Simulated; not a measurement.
# LuF3Co, a composed functional: a self-consistent calculation at fixed positions

Program: an electronic-structure code (development build), plane waves with its own PAW datasets. The cell is a known structure type with other elements put in, then strained and with its atoms displaced. It was generated, and needn't be a real material.

## Input

Lengths are in Å, energies in eV and positions fractional. Keys for the starting density, mixing and convergence are left out.

```yaml
crystal:
  lattice:
    - [3.88146, -0.042269, -0.052567]
    - [-0.042269, 3.814468, 0.016812]
    - [-0.052567, 0.016812, 3.883925]
  atoms:
    - { symbol: Lu, position: [0.005636, 0.004643, 0.99946] }
    - { symbol: F, position: [0.004139, 0.499638, 0.503831] }
    - { symbol: F, position: [0.48685, 0.992408, 0.507682] }
    - { symbol: F, position: [0.5006, 0.492032, 0.9936] }
    - { symbol: Co, position: [0.508847, 0.470482, 0.508347], spin: 3.0 }
kpoints:
  mp_grid: { grid: [3, 3, 3], shift: [0, 0, 0] }
magnetization:
  spin_polarized: true
scf:
  occupations: { method: fermi_dirac }
hamiltonian:
  pseudopotentials: { kind: paw }
  xc:
    exchange: pbe
    correlation: pbe
    exx: { coeff: 0.12, omega: 0.143 }
basis:
  ecutwfc: 420
```

## Result

The hybrid ran on the mesh above. Its free energy and density were then corrected to a 5×5×5 mesh, by adding the change that a PBE run showed between the two meshes.

- Free energy: -22281.5360 eV per cell, -4456.3072 eV per atom (its zero depends on the PAW datasets)
- Valence electrons: 63
- k-points at the start of the run: 14
- Spin: collinear
- Total spin moment of the cell: about 1.9 μB

Electrons near each atom are the smooth valence density's integral over a sphere (radii in Å: Lu 1.40, F 0.96, Co 1.39). The spheres may overlap, only waves up to 11 Å⁻¹ are summed, and the values aren't ionic charges. The spin moments are the program's own, from other spheres that don't overlap.

| Atom | Electrons | Spin moment, μB |
|---|---|---|
| Lu 1 | 22.63 | -0.08 |
| F 2 | 6.79 | 0.04 |
| F 3 | 6.81 | 0.04 |
| F 4 | 6.79 | 0.04 |
| Co 5 | 17.77 | 1.79 |

Long-wave Fourier components of the smooth valence density, as its integral over the cell times exp(-iG·r), in electrons:

| h k l | d, Å | Re | Im |
|---|---|---|---|
| 0 0 1 | 3.883 | -0.71 | 1.48 |
| 1 0 0 | 3.880 | -0.70 | -0.53 |
| 0 1 0 | 3.814 | -0.55 | -3.19 |
| 1 0 -1 | 2.782 | 23.3 | 0.24 |
| 1 -1 0 | 2.750 | 22.8 | -3.32 |
| 0 1 1 | 2.732 | 23.0 | 0.61 |
| 0 1 -1 | 2.710 | 22.6 | 1.90 |
| 1 0 1 | 2.708 | 22.9 | -1.57 |
| 1 1 0 | 2.691 | 22.8 | 0.21 |
| 1 -1 -1 | 2.271 | 17.1 | 1.83 |
| 1 1 -1 | 2.225 | 16.7 | -2.06 |
| 1 -1 1 | 2.218 | 17.0 | 2.68 |
| 1 1 1 | 2.198 | 16.4 | -1.12 |
| 0 0 2 | 1.941 | 33.2 | -1.16 |

This state isn't known to be the ground state.
